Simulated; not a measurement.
# Bi2Fe2O6, a composed functional: a self-consistent calculation at fixed positions

Program: an electronic-structure code (development build), plane waves with its own PAW datasets. The cell is disordered. It was generated, and needn't be a real material.

## Input

Lengths are in Å, energies in eV and positions fractional. Keys for the starting density, mixing and convergence are left out.

```yaml
crystal:
  lattice:
    - [4.922054, -1.128641, 1.206825]
    - [0.300285, 4.654386, 0.607502]
    - [-0.581942, 0.727688, 5.929992]
  atoms:
    - { symbol: Bi, position: [0.367775, 0.914488, 0.182391] }
    - { symbol: Bi, position: [0.558062, 0.238848, 0.524245] }
    - { symbol: Fe, position: [0.782192, 0.73452, 0.90831] }
    - { symbol: Fe, position: [0.258564, 0.642054, 0.69479] }
    - { symbol: O, position: [0.944928, 0.081332, 0.111069] }
    - { symbol: O, position: [0.120847, 0.467893, 0.100656] }
    - { symbol: O, position: [0.729236, 0.234065, 0.891646] }
    - { symbol: O, position: [0.950668, 0.596801, 0.347685] }
    - { symbol: O, position: [0.069606, 0.187414, 0.58472] }
    - { symbol: O, position: [0.706297, 0.763274, 0.517002] }
kpoints:
  mp_grid: { grid: [4, 4, 3], shift: [0.5, 0.0, 0.5] }
magnetization:
  spin_polarized: false
scf:
  occupations: { method: fermi_dirac }
  lower_state_search: "off"
hamiltonian:
  pseudopotentials: { kind: paw }
  xc: { exchange: { rpw86: 0.56, b88: 0.44 }, correlation: pbesol }
basis:
  ecutwfc: 420
```

## Result

- Free energy: -37379.8620 eV per cell, -3737.9862 eV per atom (its zero depends on the PAW datasets)
- Energy extrapolated to zero smearing: -37379.5816 eV per cell
- Valence electrons: 98
- k-points at the start of the run: 24
- Spin: not polarised

Electrons near each atom are the smooth valence density's integral over a sphere (radii in Å: Bi 1.40, Fe 1.40, O 0.95). The spheres may overlap, only waves up to 11 Å⁻¹ are summed, and the values aren't ionic charges.

| Atom | Electrons |
|---|---|
| Bi 1 | 12.64 |
| Bi 2 | 12.66 |
| Fe 3 | 14.99 |
| Fe 4 | 15.07 |
| O 5 | 5.34 |
| O 6 | 5.36 |
| O 7 | 5.43 |
| O 8 | 5.37 |
| O 9 | 5.37 |
| O 10 | 5.44 |

Long-wave Fourier components of the smooth valence density, as its integral over the cell times exp(-iG·r), in electrons:

| h k l | d, Å | Re | Im |
|---|---|---|---|
| 0 0 1 | 5.762 | -0.41 | 7.69 |
| 1 0 0 | 5.096 | 0.46 | 3.34 |
| 0 1 0 | 4.508 | -1.52 | 13.1 |
| 1 0 1 | 4.130 | 5.30 | 5.23 |
| 0 1 1 | 4.103 | -0.55 | -1.09 |
| 1 -1 0 | 3.675 | -9.44 | 2.23 |
| 1 0 -1 | 3.566 | 12.6 | 8.88 |
| 1 -1 -1 | 3.257 | 10.5 | -1.60 |
| 0 1 -1 | 3.174 | 9.04 | 18.0 |
| 1 1 0 | 3.140 | -5.25 | 6.36 |
| 1 1 1 | 3.138 | -16.9 | 3.45 |
| 1 -1 1 | 2.961 | -2.89 | 9.10 |
| 0 0 2 | 2.881 | 5.90 | -9.48 |
| 0 1 2 | 2.775 | -4.26 | -16.6 |

This state isn't known to be the ground state.
